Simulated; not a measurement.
# Mn4O8H4, a composed functional: a self-consistent calculation at fixed positions

Program: an electronic-structure code (development build), plane waves with its own PAW datasets. The cell is a crystal's, with a point defect. It was generated, and needn't be a real material.

## Input

Lengths are in Å, energies in eV and positions fractional. Keys for the starting density, mixing and convergence are left out.

```yaml
crystal:
  lattice:
    - [5.30415, 0.220748, -0.277487]
    - [0.219624, 5.257464, 0.054471]
    - [-2.442225, -0.041254, 4.986844]
  atoms:
    - { symbol: Mn, position: [0.750248, 0.010843, 0.749948] }
    - { symbol: O, position: [0.239597, 0.497604, 0.743991] }
    - { symbol: Mn, position: [0.244001, 0.987823, 0.248583] }
    - { symbol: Mn, position: [0.769723, 0.493168, 0.259285] }
    - { symbol: Mn, position: [0.87633, 0.127016, 0.11657] }
    - { symbol: O, position: [0.120807, 0.633521, 0.391937] }
    - { symbol: O, position: [0.142865, 0.863384, 0.888056] }
    - { symbol: O, position: [0.881841, 0.378276, 0.622205] }
    - { symbol: O, position: [0.367342, 0.117909, 0.63258] }
    - { symbol: O, position: [0.627045, 0.628313, 0.863285] }
    - { symbol: O, position: [0.641302, 0.874126, 0.37301] }
    - { symbol: O, position: [0.374165, 0.365082, 0.132695] }
    - { symbol: H, position: [0.294905, 0.018887, 0.726353] }
    - { symbol: H, position: [0.735457, 0.519679, 0.780544] }
    - { symbol: H, position: [0.727653, 0.970387, 0.283463] }
    - { symbol: H, position: [0.288452, 0.470599, 0.224917] }
kpoints:
  mp_grid: { grid: [4, 4, 4], shift: [0.0, 0.5, 0.5] }
magnetization:
  spin_polarized: false
scf:
  occupations: { method: cold, width: 0.1326 }
  lower_state_search: "off"
hamiltonian:
  pseudopotentials: { kind: paw }
  xc: { exchange: { b88: 0.75, rpw86: 0.25 }, correlation: pbesol }
basis:
  ecutwfc: 420
```

## Result

- Free energy: -20273.5410 eV per cell, -1267.0963 eV per atom (its zero depends on the PAW datasets)
- Energy extrapolated to zero smearing: -20273.5389 eV per cell
- Valence electrons: 112
- k-points at the start of the run: 32
- Spin: not polarised

Electrons near each atom are the smooth valence density's integral over a sphere (radii in Å: Mn 1.40, O 0.95, H 0.66). The spheres may overlap, only waves up to 11 Å⁻¹ are summed, and the values aren't ionic charges.

| Atom | Electrons |
|---|---|
| Mn 1 | 15.66 |
| O 2 | 5.21 |
| Mn 3 | 15.98 |
| Mn 4 | 15.27 |
| Mn 5 | 16.29 |
| O 6 | 5.50 |
| O 7 | 5.57 |
| O 8 | 5.51 |
| O 9 | 5.88 |
| O 10 | 5.69 |
| O 11 | 5.86 |
| O 12 | 5.75 |
| H 13 | 1.07 |
| H 14 | 0.93 |
| H 15 | 1.06 |
| H 16 | 1.04 |

Long-wave Fourier components of the smooth valence density, as its integral over the cell times exp(-iG·r), in electrons:

| h k l | d, Å | Re | Im |
|---|---|---|---|
| 0 1 0 | 5.242 | 13.2 | -5.48 |
| 0 0 1 | 4.851 | 4.64 | -11.9 |
| 1 0 -1 | 4.670 | 6.66 | 8.33 |
| 1 0 0 | 4.629 | 7.67 | 12.1 |
| 1 1 0 | 3.627 | 6.47 | -7.04 |
| 0 1 1 | 3.610 | 2.18 | -1.03 |
| 1 1 -1 | 3.596 | 40.9 | 4.63 |
| 0 1 -1 | 3.513 | 7.34 | -6.97 |
| 1 -1 -1 | 3.388 | 30.7 | 5.14 |
| 1 -1 0 | 3.332 | -3.07 | -0.42 |
| 1 0 -2 | 2.773 | 0.43 | -1.65 |
| 1 0 1 | 2.747 | -0.09 | -2.32 |
| 2 0 -1 | 2.649 | -5.47 | -0.53 |
| 0 2 0 | 2.621 | 32.3 | -4.37 |

This state isn't known to be the ground state.
